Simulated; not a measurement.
# Li2Cl4O8, PBE: a self-consistent calculation at fixed positions

Program: an electronic-structure code (development build), plane waves with its own PAW datasets. The cell is a known structure type with other elements put in, then strained and with its atoms displaced. It was generated, and needn't be a real material.

## Input

Lengths are in Å, energies in eV and positions fractional. Keys for the starting density, mixing and convergence are left out.

```yaml
crystal:
  lattice:
    - [6.318276, -0.011619, 0.050381]
    - [-2.152333, 5.680811, 0.00173]
    - [-0.436612, -1.337391, 8.037551]
  atoms:
    - { symbol: Li, position: [0.132981, 0.001662, 0.289962] }
    - { symbol: Li, position: [0.842859, 0.974225, 0.755848] }
    - { symbol: Cl, position: [0.279158, 0.724961, 0.06731] }
    - { symbol: Cl, position: [0.715564, 0.290989, 0.971561] }
    - { symbol: Cl, position: [0.725391, 0.774657, 0.408726] }
    - { symbol: Cl, position: [0.244979, 0.201425, 0.559584] }
    - { symbol: O, position: [0.852689, 0.829776, 0.028731] }
    - { symbol: O, position: [0.190518, 0.20544, 0.979413] }
    - { symbol: O, position: [0.947256, 0.267255, 0.270337] }
    - { symbol: O, position: [0.011726, 0.70637, 0.746596] }
    - { symbol: O, position: [0.514406, 0.227032, 0.251167] }
    - { symbol: O, position: [0.513409, 0.743833, 0.703203] }
    - { symbol: O, position: [0.242223, 0.750572, 0.388523] }
    - { symbol: O, position: [0.720941, 0.207664, 0.596078] }
kpoints:
  mp_grid: { grid: [3, 3, 3], shift: [0.0, 0.0, 0.0] }
magnetization:
  spin_polarized: false
scf:
  occupations: { method: fermi_dirac }
  lower_state_search: "off"
hamiltonian:
  pseudopotentials: { kind: paw }
  xc: pbe
basis:
  ecutwfc: 420
```

## Result

- Free energy: -9225.1031 eV per cell, -658.9359 eV per atom (its zero depends on the PAW datasets)
- Energy extrapolated to zero smearing: -9224.4766 eV per cell
- Valence electrons: 82
- k-points at the start of the run: 14
- Spin: not polarised

Electrons near each atom are the smooth valence density's integral over a sphere (radii in Å: Li 1.40, Cl 1.28, O 0.95). The spheres may overlap, only waves up to 11 Å⁻¹ are summed, and the values aren't ionic charges.

| Atom | Electrons |
|---|---|
| Li 1 | 2.75 |
| Li 2 | 2.65 |
| Cl 3 | 5.76 |
| Cl 4 | 5.76 |
| Cl 5 | 5.80 |
| Cl 6 | 5.86 |
| O 7 | 5.08 |
| O 8 | 5.07 |
| O 9 | 5.06 |
| O 10 | 5.08 |
| O 11 | 5.07 |
| O 12 | 5.11 |
| O 13 | 5.09 |
| O 14 | 5.07 |

Long-wave Fourier components of the smooth valence density, as its integral over the cell times exp(-iG·r), in electrons:

| h k l | d, Å | Re | Im |
|---|---|---|---|
| 0 0 1 | 8.045 | -0.17 | -3.40 |
| 1 0 0 | 5.875 | 4.24 | 1.63 |
| 0 1 0 | 5.603 | 8.99 | 0.31 |
| 1 -1 0 | 5.090 | -1.16 | -0.67 |
| 0 1 -1 | 4.990 | 3.71 | -0.14 |
| 1 0 -1 | 4.989 | 9.27 | 0.15 |
| 1 0 1 | 4.532 | 0.09 | -0.01 |
| 1 -1 1 | 4.421 | -0.73 | 0.13 |
| 0 1 1 | 4.286 | -7.10 | -2.13 |
| 1 -1 -1 | 4.191 | 3.09 | -5.20 |
| 0 0 2 | 4.023 | 2.03 | -1.48 |
| 0 1 -2 | 3.549 | 5.32 | -2.62 |
| 1 0 -2 | 3.486 | -0.88 | -6.53 |
| 1 1 0 | 3.470 | 5.00 | 2.35 |

This state isn't known to be the ground state.
